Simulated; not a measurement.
# ZrRb2Cl6, PBE: a self-consistent calculation at fixed positions

Program: an electronic-structure code (development build), plane waves with its own PAW datasets. The cell is strained, with displaced atoms. It was generated, and needn't be a real material.

## Input

Lengths are in Å, energies in eV and positions fractional. Keys for the starting density, mixing and convergence are left out.

```yaml
crystal:
  lattice:
    - [0.096772, 5.178181, 5.11546]
    - [5.043665, 0.111555, 5.100678]
    - [5.057267, 5.177001, 0.097952]
  atoms:
    - { symbol: Zr, position: [0.018572, 0.980346, 0.996304] }
    - { symbol: Rb, position: [0.268439, 0.241754, 0.249345] }
    - { symbol: Rb, position: [0.773835, 0.728847, 0.744641] }
    - { symbol: Cl, position: [0.755835, 0.255339, 0.259343] }
    - { symbol: Cl, position: [0.197216, 0.760752, 0.267278] }
    - { symbol: Cl, position: [0.235287, 0.807221, 0.747925] }
    - { symbol: Cl, position: [0.756691, 0.231937, 0.793862] }
    - { symbol: Cl, position: [0.253826, 0.235273, 0.746143] }
    - { symbol: Cl, position: [0.804923, 0.758977, 0.183315] }
kpoints:
  mp_grid: { grid: [3, 3, 3], shift: [0.0, 0.5, 0.0] }
magnetization:
  spin_polarized: false
scf:
  occupations: { method: fermi_dirac }
  lower_state_search: "off"
hamiltonian:
  pseudopotentials: { kind: paw }
  xc: pbe
basis:
  ecutwfc: 420
```

## Result

- Free energy: -17211.4574 eV per cell, -1912.3842 eV per atom (its zero depends on the PAW datasets)
- Energy extrapolated to zero smearing: -17211.4574 eV per cell
- Valence electrons: 72
- k-points at the start of the run: 14
- Spin: not polarised

Electrons near each atom are the smooth valence density's integral over a sphere (radii in Å: Zr 1.40, Rb 1.40, Cl 1.28). The spheres may overlap, only waves up to 11 Å⁻¹ are summed, and the values aren't ionic charges.

| Atom | Electrons |
|---|---|
| Zr 1 | 10.58 |
| Rb 2 | 7.44 |
| Rb 3 | 7.44 |
| Cl 4 | 6.22 |
| Cl 5 | 6.32 |
| Cl 6 | 6.45 |
| Cl 7 | 6.30 |
| Cl 8 | 6.26 |
| Cl 9 | 6.38 |

Long-wave Fourier components of the smooth valence density, as the integral over the cell of the density times exp(-iG·r), in electrons:

| h k l | d, Å | Re | Im |
|---|---|---|---|
| 1 1 1 | 5.961 | 13.4 | -0.08 |
| 1 0 0 | 5.810 | 14.4 | -1.01 |
| 0 0 1 | 5.809 | 12.0 | 0.50 |
| 0 1 0 | 5.790 | 12.6 | 0.52 |
| 1 0 1 | 5.120 | 7.49 | 1.63 |
| 1 1 0 | 5.058 | 7.10 | 2.39 |
| 0 1 1 | 5.001 | 6.79 | 3.02 |
| 2 1 1 | 3.638 | 9.14 | -3.50 |
| 1 1 2 | 3.617 | 8.68 | 6.48 |
| 1 2 1 | 3.585 | 9.15 | 4.42 |
| 0 1 -1 | 3.559 | 8.79 | -0.15 |
| 1 -1 0 | 3.540 | 8.47 | -8.54 |
| 1 0 -1 | 3.528 | 8.79 | 3.07 |
| 2 1 2 | 3.120 | 2.25 | -0.01 |

This state isn't known to be the ground state.
